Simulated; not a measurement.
# Ge4P4, r2SCAN: a self-consistent calculation at fixed positions

Program: an electronic-structure code (development build), plane waves with its own PAW datasets. The cell is a known structure type with other elements put in, then strained and with its atoms displaced. It was generated, and needn't be a real material.

## Input

Lengths are in Å, energies in eV and positions fractional. Keys for the starting density, mixing and convergence are left out.

```yaml
crystal:
  lattice:
    - [5.389648, -0.04119, -0.011931]
    - [0.017136, 5.391255, -0.135315]
    - [0.045953, -0.077908, 5.141938]
  atoms:
    - { symbol: Ge, position: [0.989339, 0.01923, 0.015156] }
    - { symbol: Ge, position: [0.474299, 0.531077, 0.028106] }
    - { symbol: Ge, position: [0.991968, 0.408241, 0.508658] }
    - { symbol: Ge, position: [0.466975, 0.012549, 0.468813] }
    - { symbol: P, position: [0.524513, 0.50555, 0.536587] }
    - { symbol: P, position: [0.034659, 0.006298, 0.514801] }
    - { symbol: P, position: [0.523061, 0.989053, 0.031948] }
    - { symbol: P, position: [0.0576, 0.514761, 0.975098] }
kpoints:
  mp_grid: { grid: [4, 4, 4], shift: [0.0, 0.5, 0.0] }
magnetization:
  spin_polarized: false
scf:
  occupations: { method: methfessel_paxton, width: 0.0273 }
  lower_state_search: "off"
hamiltonian:
  pseudopotentials: { kind: paw }
  xc: r2scan
basis:
  ecutwfc: 500
```

## Result

- Free energy: -20246.1801 eV per cell, -2530.7725 eV per atom (its zero depends on the PAW datasets)
- Energy extrapolated to zero smearing: -20246.1800 eV per cell
- Valence electrons: 76
- k-points at the start of the run: 32
- Spin: not polarised

Electrons near each atom are the smooth valence density's integral over a sphere (radii in Å: Ge 1.40, P 1.39). The spheres may overlap, only waves up to 11 Å⁻¹ are summed, and the values aren't ionic charges.

| Atom | Electrons |
|---|---|
| Ge 1 | 12.77 |
| Ge 2 | 12.99 |
| Ge 3 | 13.01 |
| Ge 4 | 12.98 |
| P 5 | 4.37 |
| P 6 | 4.76 |
| P 7 | 4.55 |
| P 8 | 4.54 |

Long-wave Fourier components of the smooth valence density, as the integral over the cell of the density times exp(-iG·r), in electrons:

| h k l | d, Å | Re | Im |
|---|---|---|---|
| 1 0 0 | 5.390 | 0.13 | -4.00 |
| 0 1 0 | 5.389 | 2.06 | -6.10 |
| 0 0 1 | 5.138 | 0.01 | -3.96 |
| 1 -1 0 | 3.819 | 1.13 | 8.62 |
| 1 1 0 | 3.803 | 2.19 | -8.48 |
| 0 1 -1 | 3.796 | -1.83 | 10.9 |
| 1 0 1 | 3.732 | -0.86 | 4.27 |
| 1 0 -1 | 3.707 | 0.12 | -3.71 |
| 0 1 1 | 3.646 | -1.00 | 4.86 |
| 1 -1 1 | 3.115 | 29.1 | 3.99 |
| 1 1 -1 | 3.092 | 29.7 | 8.39 |
| 1 1 1 | 3.023 | 29.6 | 7.25 |
| 1 -1 -1 | 3.017 | 28.8 | 4.82 |
| 2 0 0 | 2.695 | 39.5 | 6.31 |

This state isn't known to be the ground state.
